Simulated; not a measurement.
# Na2Be2P2Y2Ag2O4, r2SCAN: a self-consistent calculation at fixed positions

Program: an electronic-structure code (development build), plane waves with its own PAW datasets. The cell is a stack of two films. It was generated, and needn't be a real material.

## Input

Lengths are in Å, energies in eV and positions fractional. Keys for the starting density, mixing and convergence are left out.

```yaml
crystal:
  lattice:
    - [3.676773, -0.016549, -0.008951]
    - [-1.852719, 3.29451, 0.004813]
    - [-0.053344, 0.002322, 22.319246]
  atoms:
    - { symbol: Na, position: [0.791585, 0.235796, 0.050424] }
    - { symbol: Na, position: [0.750395, 0.202738, 0.272705] }
    - { symbol: Be, position: [0.08008, 0.87839, 0.37243] }
    - { symbol: Be, position: [0.373935, 0.594315, 0.158065] }
    - { symbol: P, position: [0.025495, 0.822945, 0.160288] }
    - { symbol: P, position: [0.367075, 0.566353, 0.381938] }
    - { symbol: "Y", position: [0.08432, 0.160036, 0.633841] }
    - { symbol: "Y", position: [0.128646, 0.145935, 0.900937] }
    - { symbol: Ag, position: [0.415258, 0.819086, 0.758982] }
    - { symbol: Ag, position: [0.796753, 0.558468, 0.490273] }
    - { symbol: O, position: [0.460794, 0.830661, 0.670069] }
    - { symbol: O, position: [0.823307, 0.563896, 0.949959] }
    - { symbol: O, position: [0.543203, 0.936884, 0.851312] }
    - { symbol: O, position: [0.789915, 0.522694, 0.579283] }
kpoints:
  mp_grid: { grid: [6, 6, 1], shift: [0.5, 0.0, 0.0] }
magnetization:
  spin_polarized: false
scf:
  occupations: { method: fermi_dirac, width: 0.0977 }
  lower_state_search: "off"
hamiltonian:
  pseudopotentials: { kind: paw }
  xc: r2scan
basis:
  ecutwfc: 500
```

## Result

- Free energy: -29893.5851 eV per cell, -2135.2561 eV per atom (its zero depends on the PAW datasets)
- Energy extrapolated to zero smearing: -29893.5817 eV per cell
- Valence electrons: 116
- k-points at the start of the run: 18
- Spin: not polarised

Electrons near each atom are the smooth valence density's integral over a sphere (radii in Å: Na 1.40, Be 1.31, P 1.39, Y 1.40, Ag 1.40, O 0.95). The spheres may overlap, only waves up to 11 Å⁻¹ are summed, and the values aren't ionic charges.

| Atom | Electrons |
|---|---|
| Na 1 | 8.18 |
| Na 2 | 8.19 |
| Be 3 | 2.11 |
| Be 4 | 2.23 |
| P 5 | 4.70 |
| P 6 | 4.61 |
| Y 7 | 8.81 |
| Y 8 | 8.85 |
| Ag 9 | 18.15 |
| Ag 10 | 18.01 |
| O 11 | 5.76 |
| O 12 | 5.63 |
| O 13 | 5.68 |
| O 14 | 5.67 |

Long-wave Fourier components of the smooth valence density, as its integral over the cell times exp(-iG·r), in electrons:

| h k l | d, Å | Re | Im |
|---|---|---|---|
| 0 0 1 | 22.319 | -9.16 | 24.6 |
| 0 0 2 | 11.159 | 1.54 | 0.95 |
| 0 0 3 | 7.440 | -5.96 | 1.48 |
| 0 0 4 | 5.580 | 10.3 | 2.20 |
| 0 0 5 | 4.464 | -13.6 | -3.21 |
| 0 0 6 | 3.720 | -5.10 | 8.97 |
| 0 1 0 | 3.286 | -1.31 | 6.59 |
| 0 1 1 | 3.251 | -0.85 | 1.49 |
| 0 1 -1 | 3.251 | 33.9 | -20.6 |
| 1 -1 0 | 3.221 | -18.6 | -1.35 |
| 1 0 0 | 3.197 | -2.14 | 19.0 |
| 1 -1 -1 | 3.190 | 3.49 | 14.8 |
| 0 0 7 | 3.188 | -17.7 | -18.7 |
| 1 -1 1 | 3.186 | -15.9 | 9.26 |

This state isn't known to be the ground state.
